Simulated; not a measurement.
# S4Lu3, PBE0: a self-consistent calculation at fixed positions

Program: an electronic-structure code (development build), plane waves with its own PAW datasets. The cell is a known structure type with other elements put in, at an estimated volume. It was generated, and needn't be a real material.

## Input

Lengths are in Å, energies in eV and positions fractional. Keys for the starting density, mixing and convergence are left out.

```yaml
crystal:
  lattice:
    - [0.0, 3.5335, 0.0]
    - [6.758342, -1.76675, 0.0]
    - [2.793873, 0.0, -5.680405]
  atoms:
    - { symbol: S, position: [0.6386, 0.2772, 0.0249] }
    - { symbol: S, position: [0.3614, 0.7228, 0.9751] }
    - { symbol: Lu, position: [0.0, 0.0, 0.0] }
    - { symbol: Lu, position: [0.2558, 0.5116, 0.693] }
    - { symbol: Lu, position: [0.7442, 0.4884, 0.307] }
    - { symbol: S, position: [0.109, 0.218, 0.5497] }
    - { symbol: S, position: [0.891, 0.782, 0.4503] }
kpoints:
  mp_grid: { grid: [4, 2, 2], shift: [0, 0, 0] }
magnetization:
  spin_polarized: false
scf:
  occupations: { method: gaussian, width: 0.0445 }
hamiltonian:
  pseudopotentials: { kind: paw }
  xc: pbe0
basis:
  ecutwfc: 420
```

## Result

The hybrid ran on the mesh above. Its free energy and density were then corrected to a 5×3×3 mesh, by adding the change that a PBE run showed between the two meshes.

- Free energy: -47813.1996 eV per cell, -6830.4571 eV per atom (its zero depends on the PAW datasets)
- Valence electrons: 99
- k-points at the start of the run: 12
- Spin: not polarised

Electrons near each atom are the smooth valence density's integral over a sphere (radii in Å: S 1.32, Lu 1.40). The spheres may overlap, only waves up to 11 Å⁻¹ are summed, and the values aren't ionic charges.

| Atom | Electrons |
|---|---|
| S 1 | 5.58 |
| S 2 | 5.58 |
| Lu 3 | 23.10 |
| Lu 4 | 23.21 |
| Lu 5 | 23.21 |
| S 6 | 5.64 |
| S 7 | 5.64 |

Long-wave Fourier components of the smooth valence density, as the integral over the cell of the density times exp(-iG·r), in electrons:

| h k l | d, Å | Re | Im |
|---|---|---|---|
| 0 1 0 | 6.064 | -21.9 | 0.00 |
| 0 0 1 | 5.680 | 6.85 | 0.00 |
| 0 1 1 | 5.542 | 32.2 | 0.00 |
| 0 1 -1 | 3.454 | 30.6 | 0.00 |
| 1 0 0 | 3.393 | 17.9 | 0.00 |
| 1 -1 0 | 3.393 | 17.9 | 0.00 |
| 0 2 1 | 3.361 | 11.2 | 0.00 |
| 0 1 2 | 3.164 | 41.0 | 0.00 |
| 1 0 1 | 3.085 | 44.8 | 0.00 |
| 1 -1 -1 | 3.085 | 44.8 | 0.00 |
| 0 2 0 | 3.032 | 41.1 | 0.00 |
| 0 0 2 | 2.840 | 0.19 | 0.00 |
| 0 2 2 | 2.771 | -19.4 | 0.00 |
| 1 0 -1 | 2.766 | -21.6 | 0.00 |

This state isn't known to be the ground state.
